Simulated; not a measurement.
# Bi4Pd2O8, r2SCAN: a self-consistent calculation at fixed positions

Program: an electronic-structure code (development build), plane waves with its own PAW datasets. The cell is strained, with displaced atoms. It was generated, and needn't be a real material.

## Input

Lengths are in Å, energies in eV and positions fractional. Keys for the starting density, mixing and convergence are left out.

```yaml
crystal:
  lattice:
    - [-0.008822, 0.009429, 5.710712]
    - [4.141274, -4.143805, 2.842039]
    - [4.164132, 4.157842, -2.854913]
  atoms:
    - { symbol: Bi, position: [0.323677, 0.853915, 0.497431] }
    - { symbol: Bi, position: [0.172563, 0.507547, 0.854619] }
    - { symbol: Bi, position: [0.675357, 0.152126, 0.515681] }
    - { symbol: Bi, position: [0.829587, 0.505881, 0.153167] }
    - { symbol: Pd, position: [0.167189, 0.008188, 0.004484] }
    - { symbol: Pd, position: [0.642956, 0.013312, 0.99043] }
    - { symbol: O, position: [0.24451, 0.106219, 0.286016] }
    - { symbol: O, position: [0.354328, 0.692371, 0.11104] }
    - { symbol: O, position: [0.046564, 0.888537, 0.685759] }
    - { symbol: O, position: [0.941245, 0.308558, 0.883798] }
    - { symbol: O, position: [0.760167, 0.691506, 0.901518] }
    - { symbol: O, position: [0.858144, 0.890875, 0.293766] }
    - { symbol: O, position: [0.546046, 0.314816, 0.09606] }
    - { symbol: O, position: [0.447789, 0.122831, 0.699332] }
kpoints:
  mp_grid: { grid: [4, 3, 3], shift: [0.0, 0.0, 0.0] }
magnetization:
  spin_polarized: false
scf:
  occupations: { method: fermi_dirac }
  lower_state_search: "off"
hamiltonian:
  pseudopotentials: { kind: paw }
  xc: r2scan
basis:
  ecutwfc: 500
```

## Result

- Free energy: -68153.6866 eV per cell, -4868.1205 eV per atom (its zero depends on the PAW datasets)
- Energy extrapolated to zero smearing: -68153.6714 eV per cell
- Valence electrons: 144
- k-points at the start of the run: 19
- Spin: not polarised

Electrons near each atom are the smooth valence density's integral over a sphere (radii in Å: Bi 1.40, Pd 1.40, O 0.95). The spheres may overlap, only waves up to 11 Å⁻¹ are summed, and the values aren't ionic charges.

| Atom | Electrons |
|---|---|
| Bi 1 | 12.81 |
| Bi 2 | 13.03 |
| Bi 3 | 12.89 |
| Bi 4 | 12.90 |
| Pd 5 | 18.49 |
| Pd 6 | 18.45 |
| O 7 | 5.88 |
| O 8 | 5.80 |
| O 9 | 5.78 |
| O 10 | 5.80 |
| O 11 | 5.82 |
| O 12 | 5.75 |
| O 13 | 5.84 |
| O 14 | 5.84 |

Long-wave Fourier components of the smooth valence density, as its integral over the cell times exp(-iG·r), in electrons:

| h k l | d, Å | Re | Im |
|---|---|---|---|
| 0 0 1 | 5.885 | 32.7 | 0.97 |
| 0 1 0 | 5.865 | 30.5 | -1.49 |
| 1 0 0 | 4.714 | -0.74 | -1.23 |
| 1 0 -1 | 4.713 | 0.96 | -0.25 |
| 1 1 -1 | 4.699 | 0.57 | -0.65 |
| 1 1 0 | 4.699 | -1.52 | 0.55 |
| 0 1 -1 | 4.155 | -8.82 | -1.96 |
| 0 1 1 | 4.153 | -4.55 | -0.85 |
| 1 0 1 | 3.120 | 13.1 | 6.37 |
| 1 0 -2 | 3.119 | -18.3 | -9.11 |
| 1 -1 0 | 3.118 | -18.6 | -11.8 |
| 1 -1 -1 | 3.117 | 16.0 | 9.69 |
| 1 1 -2 | 3.115 | 16.1 | 10.5 |
| 1 1 1 | 3.115 | -21.6 | -8.65 |

This state isn't known to be the ground state.
